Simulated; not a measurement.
# MnO2H2, a composed functional: a self-consistent calculation at fixed positions

Program: an electronic-structure code (development build), plane waves with its own PAW datasets. The cell is strained, with displaced atoms. It was generated, and needn't be a real material.

## Input

Lengths are in Å, energies in eV and positions fractional. Keys for the starting density, mixing and convergence are left out.

```yaml
crystal:
  lattice:
    - [1.679621, 2.843645, 0.031871]
    - [-1.604823, 2.800461, 0.096245]
    - [-0.088737, 0.101962, 4.624965]
  atoms:
    - { symbol: Mn, position: [0.987032, 0.013112, 0.010501], spin: 4.5 }
    - { symbol: O, position: [0.35066, 0.334851, 0.2201] }
    - { symbol: O, position: [0.710672, 0.660444, 0.765445] }
    - { symbol: H, position: [0.304461, 0.366903, 0.44789] }
    - { symbol: H, position: [0.667615, 0.691031, 0.537161] }
kpoints:
  mp_grid: { grid: [6, 6, 4], shift: [0, 0, 0] }
magnetization:
  spin_polarized: true
scf:
  occupations: { method: fermi_dirac }
hamiltonian:
  pseudopotentials: { kind: paw }
  xc: { preset: r2scan0, exx: 0.351 }
basis:
  ecutwfc: 500
```

## Result

- Free energy: -5072.2238 eV per cell, -1014.4448 eV per atom (its zero depends on the PAW datasets)
- Energy extrapolated to zero smearing: -5072.2238 eV per cell
- Valence electrons: 29
- k-points at the start of the run: 76
- Spin: collinear
- Total spin moment of the cell: about 5.0 μB

Electrons near each atom are the smooth valence density's integral over a sphere (radii in Å: Mn 1.40, O 0.95, H 0.66). The spheres may overlap, only waves up to 11 Å⁻¹ are summed, and the values aren't ionic charges. The spin moments are the program's own, from other spheres that don't overlap.

| Atom | Electrons | Spin moment, μB |
|---|---|---|
| Mn 1 | 14.24 | 4.24 |
| O 2 | 5.87 | 0.05 |
| O 3 | 5.84 | 0.04 |
| H 4 | 0.83 | 0.01 |
| H 5 | 0.85 | 0.01 |

Long-wave Fourier components of the smooth valence density, as its integral over the cell times exp(-iG·r), in electrons:

| h k l | d, Å | Re | Im |
|---|---|---|---|
| 0 0 1 | 4.619 | 12.6 | -0.78 |
| 1 0 0 | 2.871 | 5.98 | 1.51 |
| 1 1 0 | 2.819 | 4.76 | 0.89 |
| 0 1 0 | 2.803 | 4.92 | -0.80 |
| 0 1 1 | 2.458 | 2.08 | -1.80 |
| 1 1 1 | 2.457 | 15.5 | -1.42 |
| 1 0 -1 | 2.451 | 15.9 | -0.20 |
| 1 0 1 | 2.426 | 1.87 | 1.21 |
| 1 1 -1 | 2.359 | 2.48 | 2.04 |
| 0 1 -1 | 2.338 | 15.1 | -0.44 |
| 0 0 2 | 2.309 | 2.14 | -1.75 |
| 0 1 2 | 1.834 | 8.31 | -1.33 |
| 1 1 2 | 1.828 | 10.5 | -1.30 |
| 1 0 -2 | 1.810 | 9.62 | 0.53 |

This state isn't known to be the ground state.
